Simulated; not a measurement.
# Pb2Cr4O8, PBE +U: a self-consistent calculation at fixed positions

Program: an electronic-structure code (development build), plane waves with its own PAW datasets. The cell is a known structure type with other elements put in, at an estimated volume. It was generated, and needn't be a real material.

## Input

Lengths are in Å, energies in eV and positions fractional. Keys for the starting density, mixing and convergence are left out.

```yaml
crystal:
  lattice:
    - [5.39404909, 0.0, 0.0]
    - [0.0, 9.03262826, 0.0]
    - [0.0, 0.0, 3.12155599]
  atoms:
    - { symbol: Pb, position: [0.0, 0.0, 0.0] }
    - { symbol: Pb, position: [0.5, 0.5, 0.0] }
    - { symbol: Cr, position: [0.073, 0.3175, 0.5] }
    - { symbol: Cr, position: [0.927, 0.6825, 0.5] }
    - { symbol: Cr, position: [0.573, 0.1825, 0.5] }
    - { symbol: Cr, position: [0.427, 0.8175, 0.5] }
    - { symbol: O, position: [0.2379, 0.0492, 0.5] }
    - { symbol: O, position: [0.7621, 0.9508, 0.5] }
    - { symbol: O, position: [0.7379, 0.4508, 0.5] }
    - { symbol: O, position: [0.2621, 0.5492, 0.5] }
    - { symbol: O, position: [0.3611, 0.3009, 0.0] }
    - { symbol: O, position: [0.6389, 0.6991, 0.0] }
    - { symbol: O, position: [0.8611, 0.1991, 0.0] }
    - { symbol: O, position: [0.1389, 0.8009, 0.0] }
kpoints:
  mp_grid: { grid: [4, 2, 6], shift: [0.5, 0.0, 0.5] }
magnetization:
  spin_polarized: true
scf:
  occupations: { method: fermi_dirac }
hamiltonian:
  pseudopotentials: { kind: paw }
  xc: pbe
  hubbard:
    projectors: all-electron-ortho-atomic
    sites: [{ species: Cr, l: d, u_eff: 2.51 }]
total_charge: 2
basis:
  ecutwfc: 420
```

## Result

- Free energy: -41875.1853 eV per cell, -2991.0847 eV per atom (its zero depends on the PAW datasets)
- Energy extrapolated to zero smearing: -41875.1083 eV per cell
- Valence electrons: 130
- k-points at the start of the run: 12
- Spin: collinear
- Total spin moment of the cell: about 14.0 μB

Electrons near each atom are the smooth valence density's integral over a sphere (radii in Å: Pb 1.40, Cr 1.40, O 0.95). The spheres may overlap, only waves up to 11 Å⁻¹ are summed, and the values aren't ionic charges. The spin moments are the program's own, from other spheres that don't overlap.

| Atom | Electrons | Spin moment, μB |
|---|---|---|
| Pb 1 | 12.88 | 0.00 |
| Pb 2 | 12.88 | 0.00 |
| Cr 3 | 12.94 | 3.05 |
| Cr 4 | 12.94 | 3.05 |
| Cr 5 | 12.94 | 3.05 |
| Cr 6 | 12.94 | 3.05 |
| O 7 | 5.71 | -0.07 |
| O 8 | 5.71 | -0.07 |
| O 9 | 5.71 | -0.07 |
| O 10 | 5.71 | -0.07 |
| O 11 | 5.73 | -0.08 |
| O 12 | 5.73 | -0.08 |
| O 13 | 5.73 | -0.08 |
| O 14 | 5.73 | -0.08 |

Long-wave Fourier components of the smooth valence density, as its integral over the cell times exp(-iG·r), in electrons:

| h k l | d, Å | Re | Im |
|---|---|---|---|
| 1 1 0 | 4.631 | 9.59 | 0.00 |
| 1 -1 0 | 4.631 | 9.59 | 0.00 |
| 0 2 0 | 4.516 | -9.24 | 0.00 |
| 1 2 0 | 3.463 | 10.9 | 0.00 |
| 1 -2 0 | 3.463 | -10.9 | 0.00 |
| 0 0 1 | 3.122 | -22.7 | 0.00 |
| 2 0 0 | 2.697 | 15.0 | 0.00 |
| 1 3 0 | 2.629 | 34.1 | 0.00 |
| 1 -3 0 | 2.629 | 34.1 | 0.00 |
| 1 1 1 | 2.588 | 27.3 | 0.00 |
| 1 1 -1 | 2.588 | 27.3 | 0.00 |
| 1 -1 1 | 2.588 | 27.3 | 0.00 |
| 1 -1 -1 | 2.588 | 27.3 | 0.00 |
| 2 1 0 | 2.584 | -10.1 | 0.00 |

This state isn't known to be the ground state.
